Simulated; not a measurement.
# Br2F4C6, r2SCAN: a self-consistent calculation at fixed positions

Program: an electronic-structure code (development build), plane waves with its own PAW datasets. The cell is a slab in vacuum. It was generated, and needn't be a real material.

## Input

Lengths are in Å, energies in eV and positions fractional. Keys for the starting density, mixing and convergence are left out.

```yaml
crystal:
  lattice:
    - [5.326686, 0.0, 0.0]
    - [0.807475, 6.220423, 0.0]
    - [0.0, 0.0, 13.249768]
  atoms:
    - { symbol: Br, position: [0.420488, 0.273155, 0.108767] }
    - { symbol: Br, position: [0.699539, 0.87177, 0.350858] }
    - { symbol: F, position: [0.218727, 0.84964, 0.185619] }
    - { symbol: F, position: [0.842948, 0.62781, 0.09256] }
    - { symbol: F, position: [0.898467, 0.288574, 0.26658] }
    - { symbol: F, position: [0.254427, 0.529181, 0.364341] }
    - { symbol: C, position: [0.176946, 0.126687, 0.04957] }
    - { symbol: C, position: [0.921605, 0.023263, 0.408328] }
    - { symbol: C, position: [0.11618, 0.922031, 0.092254] }
    - { symbol: C, position: [0.923908, 0.809172, 0.049654] }
    - { symbol: C, position: [0.993255, 0.211534, 0.362112] }
    - { symbol: C, position: [0.176715, 0.325189, 0.409659] }
kpoints:
  mp_grid: { grid: [4, 3, 1], shift: [0.0, 0.5, 0.0] }
magnetization:
  spin_polarized: false
scf:
  occupations: { method: fermi_dirac }
  lower_state_search: "off"
hamiltonian:
  pseudopotentials: { kind: paw }
  xc: r2scan
basis:
  ecutwfc: 500
```

## Result

- Free energy: -10316.4894 eV per cell, -859.7075 eV per atom (its zero depends on the PAW datasets)
- Energy extrapolated to zero smearing: -10316.3448 eV per cell
- Valence electrons: 66
- k-points at the start of the run: 7
- Spin: not polarised

Electrons near each atom are the smooth valence density's integral over a sphere (radii in Å: Br 1.40, F 0.96, C 1.06). The spheres may overlap, only waves up to 11 Å⁻¹ are summed, and the values aren't ionic charges.

| Atom | Electrons |
|---|---|
| Br 1 | 6.15 |
| Br 2 | 6.25 |
| F 3 | 6.80 |
| F 4 | 6.76 |
| F 5 | 6.78 |
| F 6 | 6.66 |
| C 7 | 3.76 |
| C 8 | 3.94 |
| C 9 | 4.62 |
| C 10 | 4.14 |
| C 11 | 4.66 |
| C 12 | 3.82 |

Long-wave Fourier components of the smooth valence density, as its integral over the cell times exp(-iG·r), in electrons:

| h k l | d, Å | Re | Im |
|---|---|---|---|
| 0 0 1 | 13.250 | 6.00 | -43.3 |
| 0 0 2 | 6.625 | -0.37 | -0.51 |
| 0 1 0 | 6.220 | 3.71 | -1.26 |
| 0 1 1 | 5.631 | 1.70 | 5.03 |
| 0 1 -1 | 5.631 | 4.61 | 7.81 |
| 1 0 0 | 5.282 | 18.0 | -6.03 |
| 1 0 1 | 4.907 | -2.78 | -11.9 |
| 1 0 -1 | 4.907 | 4.77 | 10.5 |
| 0 1 2 | 4.535 | 8.82 | -1.13 |
| 0 1 -2 | 4.535 | -6.23 | 5.66 |
| 0 0 3 | 4.417 | 8.69 | -21.7 |
| 1 1 0 | 4.309 | 0.03 | 0.37 |
| 1 0 2 | 4.130 | -1.32 | 0.86 |
| 1 0 -2 | 4.130 | 2.28 | -2.06 |

This state isn't known to be the ground state.
